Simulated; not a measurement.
# Ca2IP, PBE: a self-consistent calculation at fixed positions

Program: an electronic-structure code (development build), plane waves with its own PAW datasets. The cell matches entry 1538036 of the Crystallography Open Database, at 1.020 times its volume per atom.

## Input

Lengths are in Å, energies in eV and positions fractional. Keys for the starting density, mixing and convergence are left out.

```yaml
crystal:
  lattice:
    - [4.337912, 0.0, 0.0]
    - [-2.168956, 3.756742, 0.0]
    - [-2.168956, 1.252247, 7.444571]
  atoms:
    - { symbol: Ca, position: [0.2297, 0.7703, 0.6891] }
    - { symbol: Ca, position: [0.7703, 0.2297, 0.3109] }
    - { symbol: I, position: [0.0, 0.0, 0.0] }
    - { symbol: P, position: [0.5, 0.5, 0.5] }
kpoints:
  mp_grid: { grid: [5, 5, 3], shift: [0.5, 0.5, 0.5] }
magnetization:
  spin_polarized: false
scf:
  occupations: { method: fermi_dirac }
  lower_state_search: "off"
hamiltonian:
  pseudopotentials: { kind: paw }
  xc: pbe
basis:
  ecutwfc: 420
```

## Result

- Free energy: -11908.0230 eV per cell, -2977.0057 eV per atom (its zero depends on the PAW datasets)
- Energy extrapolated to zero smearing: -11908.0230 eV per cell
- Valence electrons: 42
- k-points at the start of the run: 24
- Spin: not polarised

Electrons near each atom are the smooth valence density's integral over a sphere (radii in Å: Ca 1.40, I 1.40, P 1.39). The spheres may overlap, only waves up to 11 Å⁻¹ are summed, and the values aren't ionic charges.

| Atom | Electrons |
|---|---|
| Ca 1 | 8.42 |
| Ca 2 | 8.42 |
| I 3 | 15.14 |
| P 4 | 4.53 |

Long-wave Fourier components of the smooth valence density, as its integral over the cell times exp(-iG·r), in electrons:

| h k l | d, Å | Re | Im |
|---|---|---|---|
| 0 0 1 | 7.445 | 4.36 | 0.00 |
| 0 0 2 | 3.722 | 5.32 | 0.00 |
| 1 0 0 | 3.705 | 10.8 | 0.00 |
| 1 -1 -1 | 3.705 | 10.8 | 0.00 |
| 0 1 0 | 3.705 | 10.8 | 0.00 |
| 1 0 -1 | 3.561 | 1.89 | 0.00 |
| 1 -1 0 | 3.561 | 1.89 | 0.00 |
| 0 1 1 | 3.561 | 1.89 | 0.00 |
| 1 0 1 | 3.117 | 22.5 | 0.00 |
| 1 -1 -2 | 3.117 | 22.5 | 0.00 |
| 0 1 -1 | 3.117 | 22.5 | 0.00 |
| 0 1 2 | 2.875 | 14.6 | 0.00 |
| 1 0 -2 | 2.875 | 14.6 | 0.00 |
| 1 -1 1 | 2.875 | 14.6 | 0.00 |

This state isn't known to be the ground state.
